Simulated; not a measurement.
# O3PbTi, a composed functional: a self-consistent calculation at fixed positions

Program: an electronic-structure code (development build), plane waves with its own PAW datasets. The cell is strained, with displaced atoms. It was generated, and needn't be a real material.

## Input

Lengths are in Å, energies in eV and positions fractional. Keys for the starting density, mixing and convergence are left out.

```yaml
crystal:
  lattice:
    - [3.92468757, 0.12155496, -0.07135067]
    - [0.12155496, 3.9532415, 0.01564705]
    - [-0.07557078, 0.01657251, 4.24290118]
  atoms:
    - { symbol: O, position: [0.51852797, 0.016967, 0.61784595] }
    - { symbol: O, position: [0.00204428, 0.49459169, 0.61681902] }
    - { symbol: O, position: [0.50404911, 0.50671684, 0.13446677] }
    - { symbol: Pb, position: [0.99774303, 0.99246416, 0.0145285] }
    - { symbol: Ti, position: [0.5069788, 0.49978625, 0.53610379], spin: 1.0 }
kpoints:
  mp_grid: { grid: [3, 3, 3], shift: [0, 0, 0] }
magnetization:
  spin_polarized: true
scf:
  occupations: { method: fermi_dirac }
hamiltonian:
  pseudopotentials: { kind: paw }
  xc: { preset: r2scan0, exx: 0.159 }
basis:
  ecutwfc: 500
```

## Result

The hybrid ran on the mesh above. Its free energy and density were then corrected to a 5×5×4 mesh, by adding the change that an r2SCAN run showed between the two meshes.

- Free energy: -16132.2067 eV per cell, -3226.4413 eV per atom (its zero depends on the PAW datasets)
- Valence electrons: 44
- k-points at the start of the run: 14
- Spin: collinear, with every site's spin moment under 0.01 μB

Electrons near each atom are the smooth valence density's integral over a sphere (radii in Å: O 0.95, Pb 1.40, Ti 1.40). The spheres may overlap, only waves up to 11 Å⁻¹ are summed, and the values aren't ionic charges.

| Atom | Electrons |
|---|---|
| O 1 | 5.74 |
| O 2 | 5.74 |
| O 3 | 5.78 |
| Pb 4 | 11.76 |
| Ti 5 | 12.06 |

Long-wave Fourier components of the smooth valence density, as the integral over the cell of the density times exp(-iG·r), in electrons:

| h k l | d, Å | Re | Im |
|---|---|---|---|
| 0 0 1 | 4.241 | -3.26 | 4.21 |
| 0 1 0 | 3.947 | -4.35 | -0.10 |
| 1 0 0 | 3.917 | -4.27 | 1.17 |
| 1 0 -1 | 2.931 | 11.3 | -1.59 |
| 0 1 1 | 2.903 | 11.6 | 2.05 |
| 0 1 -1 | 2.876 | 10.3 | -0.17 |
| 1 1 0 | 2.871 | 9.59 | 0.73 |
| 1 0 1 | 2.827 | 10.4 | 0.61 |
| 1 -1 0 | 2.698 | 8.94 | -0.23 |
| 1 1 -1 | 2.399 | 8.72 | 7.03 |
| 1 1 1 | 2.356 | 7.26 | -7.18 |
| 1 -1 -1 | 2.310 | 7.78 | 6.90 |
| 1 -1 1 | 2.245 | 7.38 | -6.74 |
| 0 0 2 | 2.120 | 9.45 | -13.0 |

This state isn't known to be the ground state. A hybrid can settle in a wrong state on a partly filled d or f shell, so these values are doubtful.
